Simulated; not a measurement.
# GaV, r2SCAN: a self-consistent calculation at fixed positions

Program: an electronic-structure code (development build), plane waves with its own PAW datasets. The system is an isolated atom, molecule or cluster in a periodic box.

## Input

Lengths are in Å, energies in eV and positions fractional. Keys for the starting density, mixing and convergence are left out.

```yaml
crystal:
  lattice:
    - [10.676504, 0.0, 0.0]
    - [0.0, 10.68758, 0.0]
    - [0.0, 0.0, 13.87502]
  atoms:
    - { symbol: Ga, position: [0.608143, 0.399406, 0.207691] }
    - { symbol: V, position: [0.677541, 0.337979, 0.054045] }
kpoints:
  mp_grid: { grid: [1, 1, 1], shift: [0.0, 0.0, 0.0] }
magnetization:
  spin_polarized: false
scf:
  occupations: { method: fermi_dirac, width: 0.0883 }
  lower_state_search: "off"
hamiltonian:
  pseudopotentials: { kind: paw }
  xc: r2scan
basis:
  ecutwfc: 500
```

## Result

- Free energy: -6698.7287 eV per cell, -3349.3644 eV per atom (its zero depends on the PAW datasets)
- Energy extrapolated to zero smearing: -6698.6845 eV per cell
- Valence electrons: 26
- k-points at the start of the run: 1
- Spin: not polarised

Electrons near each atom are the smooth valence density's integral over a sphere (radii in Å: Ga 1.40, V 1.40). The spheres may overlap, only waves up to 11 Å⁻¹ are summed, and the values aren't ionic charges.

| Atom | Electrons |
|---|---|
| Ga 1 | 11.76 |
| V 2 | 11.67 |

Long-wave Fourier components of the smooth valence density, as its integral over the cell times exp(-iG·r), in electrons:

| h k l | d, Å | Re | Im |
|---|---|---|---|
| 0 0 1 | 13.875 | 15.2 | -16.5 |
| 0 1 0 | 10.688 | -16.6 | -17.9 |
| 1 0 0 | 10.677 | -15.2 | 19.0 |
| 0 1 1 | 8.467 | -18.9 | 0.16 |
| 0 1 -1 | 8.467 | 1.87 | -23.3 |
| 1 0 1 | 8.461 | 3.58 | 23.2 |
| 1 0 -1 | 8.461 | -18.5 | 1.18 |
| 1 1 0 | 7.553 | 23.9 | -1.72 |
| 1 -1 0 | 7.553 | -3.17 | -21.7 |
| 0 0 2 | 6.938 | -1.32 | -13.3 |
| 1 1 1 | 6.634 | 13.0 | -16.5 |
| 1 1 -1 | 6.634 | 14.8 | 14.1 |
| 1 -1 1 | 6.634 | -19.4 | -13.1 |
| 1 -1 -1 | 6.634 | 9.36 | -11.3 |

This state isn't known to be the ground state.
